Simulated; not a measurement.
# AuZn2Cu, PBEsol: a self-consistent calculation at fixed positions

Program: an electronic-structure code (development build), plane waves with its own PAW datasets. The cell is strained, with displaced atoms. It was generated, and needn't be a real material.

## Input

Lengths are in Å, energies in eV and positions fractional. Keys for the starting density, mixing and convergence are left out.

```yaml
crystal:
  lattice:
    - [0.088063, 3.141723, 3.094653]
    - [3.188184, 0.071637, 3.111079]
    - [3.151503, 3.121468, 0.108319]
  atoms:
    - { symbol: Au, position: [0.010895, 0.977888, 0.010814] }
    - { symbol: Zn, position: [0.247877, 0.264401, 0.257774] }
    - { symbol: Zn, position: [0.741517, 0.749311, 0.757962] }
    - { symbol: Cu, position: [0.490868, 0.507508, 0.497741] }
kpoints:
  mp_grid: { grid: [5, 5, 5], shift: [0.5, 0.5, 0.0] }
magnetization:
  spin_polarized: false
scf:
  occupations: { method: fermi_dirac }
  lower_state_search: "off"
hamiltonian:
  pseudopotentials: { kind: paw }
  xc: pbesol
basis:
  ecutwfc: 420
```

## Result

- Free energy: -26158.1726 eV per cell, -6539.5432 eV per atom (its zero depends on the PAW datasets)
- Energy extrapolated to zero smearing: -26158.1551 eV per cell
- Valence electrons: 62
- k-points at the start of the run: 63
- Spin: not polarised

Electrons near each atom are the smooth valence density's integral over a sphere (radii in Å: Au 1.40, Zn 1.40, Cu 1.40). The spheres may overlap, only waves up to 11 Å⁻¹ are summed, and the values aren't ionic charges.

| Atom | Electrons |
|---|---|
| Au 1 | 17.98 |
| Zn 2 | 11.39 |
| Zn 3 | 11.38 |
| Cu 4 | 18.45 |

Long-wave Fourier components of the smooth valence density, as its integral over the cell times exp(-iG·r), in electrons:

| h k l | d, Å | Re | Im |
|---|---|---|---|
| 1 1 1 | 3.671 | -0.91 | -0.43 |
| 0 1 0 | 3.559 | -3.24 | 2.63 |
| 1 0 0 | 3.535 | -2.65 | -1.82 |
| 0 0 1 | 3.502 | -2.33 | -1.12 |
| 0 1 1 | 3.124 | 9.77 | 1.98 |
| 1 0 1 | 3.094 | 9.50 | -0.30 |
| 1 1 0 | 3.046 | 9.53 | 1.15 |
| 1 2 1 | 2.226 | 34.1 | -0.52 |
| 1 1 2 | 2.216 | 34.1 | -1.55 |
| 2 1 1 | 2.203 | 33.9 | 0.11 |
| 1 -1 0 | 2.181 | 33.5 | 0.65 |
| 0 1 -1 | 2.139 | 32.9 | 0.95 |
| 1 0 -1 | 2.138 | 33.1 | 1.62 |
| 1 2 2 | 1.913 | -5.90 | 0.79 |

This state isn't known to be the ground state.
